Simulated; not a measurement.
# Pr3O9Co3, PBEsol: a self-consistent calculation at fixed positions

Program: an electronic-structure code (development build), plane waves with its own PAW datasets. The cell is a slab in vacuum. It was generated, and needn't be a real material.

## Input

Lengths are in Å, energies in eV and positions fractional. Keys for the starting density, mixing and convergence are left out.

```yaml
crystal:
  lattice:
    - [3.863058, 0.0, 0.0]
    - [0.253713, -3.650482, 0.0]
    - [0.0, 0.0, 18.38151]
  atoms:
    - { symbol: Pr, position: [0.043414, 0.997236, 0.150058] }
    - { symbol: Pr, position: [0.040273, 0.991284, 0.349001] }
    - { symbol: Pr, position: [0.058237, 0.989185, 0.557618] }
    - { symbol: O, position: [0.004521, 0.509799, 0.051112] }
    - { symbol: O, position: [0.064914, 0.495434, 0.249675] }
    - { symbol: O, position: [0.056346, 0.497767, 0.4578] }
    - { symbol: O, position: [0.514855, 0.484547, 0.151489] }
    - { symbol: O, position: [0.536581, 0.481112, 0.353962] }
    - { symbol: O, position: [0.598755, 0.479793, 0.555299] }
    - { symbol: O, position: [0.482801, 0.995522, 0.049356] }
    - { symbol: O, position: [0.53433, 0.970292, 0.248497] }
    - { symbol: O, position: [0.554684, 0.987845, 0.460284] }
    - { symbol: Co, position: [0.507606, 0.499733, 0.050136] }
    - { symbol: Co, position: [0.557588, 0.488481, 0.256022] }
    - { symbol: Co, position: [0.586805, 0.441483, 0.456357] }
kpoints:
  mp_grid: { grid: [5, 5, 1], shift: [0.5, 0.0, 0.0] }
magnetization:
  spin_polarized: false
scf:
  occupations: { method: methfessel_paxton, width: 0.021 }
  lower_state_search: "off"
hamiltonian:
  pseudopotentials: { kind: paw }
  xc: pbesol
basis:
  ecutwfc: 420
```

## Result

- Free energy: -40854.9413 eV per cell, -2723.6628 eV per atom (its zero depends on the PAW datasets)
- Energy extrapolated to zero smearing: -40854.9416 eV per cell
- Valence electrons: 144
- k-points at the start of the run: 13
- Spin: not polarised

Electrons near each atom are the smooth valence density's integral over a sphere (radii in Å: Pr 1.40, O 0.95, Co 1.39). The spheres may overlap, only waves up to 11 Å⁻¹ are summed, and the values aren't ionic charges.

| Atom | Electrons |
|---|---|
| Pr 1 | 10.33 |
| Pr 2 | 10.34 |
| Pr 3 | 10.36 |
| O 4 | 5.58 |
| O 5 | 5.68 |
| O 6 | 5.66 |
| O 7 | 5.67 |
| O 8 | 5.72 |
| O 9 | 5.62 |
| O 10 | 5.63 |
| O 11 | 5.73 |
| O 12 | 5.76 |
| Co 13 | 17.77 |
| Co 14 | 18.45 |
| Co 15 | 18.65 |

Long-wave Fourier components of the smooth valence density, as its integral over the cell times exp(-iG·r), in electrons:

| h k l | d, Å | Re | Im |
|---|---|---|---|
| 0 0 1 | 18.381 | -18.4 | -68.9 |
| 0 0 2 | 9.191 | 21.4 | -12.4 |
| 0 0 3 | 6.127 | -9.28 | -10.1 |
| 0 0 4 | 4.595 | 24.5 | -17.5 |
| 1 0 0 | 3.854 | -31.5 | 9.15 |
| 1 0 1 | 3.772 | 0.39 | 9.97 |
| 1 0 -1 | 3.772 | -7.45 | -25.8 |
| 0 0 5 | 3.676 | -4.67 | -33.4 |
| 0 1 0 | 3.651 | -33.4 | -5.10 |
| 0 1 1 | 3.581 | -3.41 | 23.4 |
| 0 1 -1 | 3.581 | -0.01 | -13.6 |
| 1 0 2 | 3.554 | -11.9 | 2.50 |
| 1 0 -2 | 3.554 | -2.90 | 3.65 |
| 0 1 2 | 3.393 | -5.33 | -4.29 |

This state isn't known to be the ground state.
